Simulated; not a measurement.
# CuCd, a composed functional: a self-consistent calculation at fixed positions

Program: an electronic-structure code (development build), plane waves with its own PAW datasets. The cell is a known structure type with other elements put in, then strained and with its atoms displaced. It was generated, and needn't be a real material.

## Input

Lengths are in Å, energies in eV and positions fractional. Keys for the starting density, mixing and convergence are left out.

```yaml
crystal:
  lattice:
    - [3.15649, 0.001631, -0.006536]
    - [0.001631, 3.170868, 0.010432]
    - [-0.006536, 0.010432, 3.172401]
  atoms:
    - { symbol: Cu, position: [0.054941, 0.97372, 0.966164] }
    - { symbol: Cd, position: [0.533391, 0.516585, 0.546964] }
kpoints:
  mp_grid: { grid: [4, 4, 4], shift: [0, 0, 0] }
magnetization:
  spin_polarized: false
scf:
  occupations: { method: fermi_dirac }
hamiltonian:
  pseudopotentials: { kind: paw }
  xc:
    exchange: pbe
    correlation: pbe
    exx: { coeff: 0.488, omega: 0.168 }
basis:
  ecutwfc: 420
```

## Result

The hybrid ran on the mesh above. Its free energy and density were then corrected to a 6×6×6 mesh, by adding the change that a PBE run showed between the two meshes.

- Free energy: -14885.1207 eV per cell, -7442.5603 eV per atom (its zero depends on the PAW datasets)
- Valence electrons: 39
- k-points at the start of the run: 36
- Spin: not polarised

Electrons near each atom are the smooth valence density's integral over a sphere (radii in Å: Cu 1.40, Cd 1.40). The spheres may overlap, only waves up to 11 Å⁻¹ are summed, and the values aren't ionic charges.

| Atom | Electrons |
|---|---|
| Cu 1 | 18.66 |
| Cd 2 | 18.90 |

Long-wave Fourier components of the smooth valence density, as its integral over the cell times exp(-iG·r), in electrons:

| h k l | d, Å | Re | Im |
|---|---|---|---|
| 0 0 1 | 3.172 | 1.32 | 7.27 |
| 0 1 0 | 3.171 | 0.93 | 3.95 |
| 1 0 0 | 3.156 | 0.49 | -2.19 |
| 0 1 1 | 2.250 | 21.3 | 0.52 |
| 1 0 -1 | 2.242 | 21.1 | -5.71 |
| 1 1 0 | 2.238 | 22.2 | -5.47 |
| 1 -1 0 | 2.236 | 21.3 | -7.18 |
| 0 1 -1 | 2.235 | 22.7 | 1.40 |
| 1 0 1 | 2.233 | 21.5 | -6.71 |
| 1 -1 -1 | 1.834 | -0.09 | -8.65 |
| 1 1 1 | 1.830 | 3.92 | 5.07 |
| 1 1 -1 | 1.827 | 1.64 | -3.93 |
| 1 -1 1 | 1.821 | 2.64 | 0.07 |
| 0 0 2 | 1.586 | 13.9 | 0.20 |

This state isn't known to be the ground state.
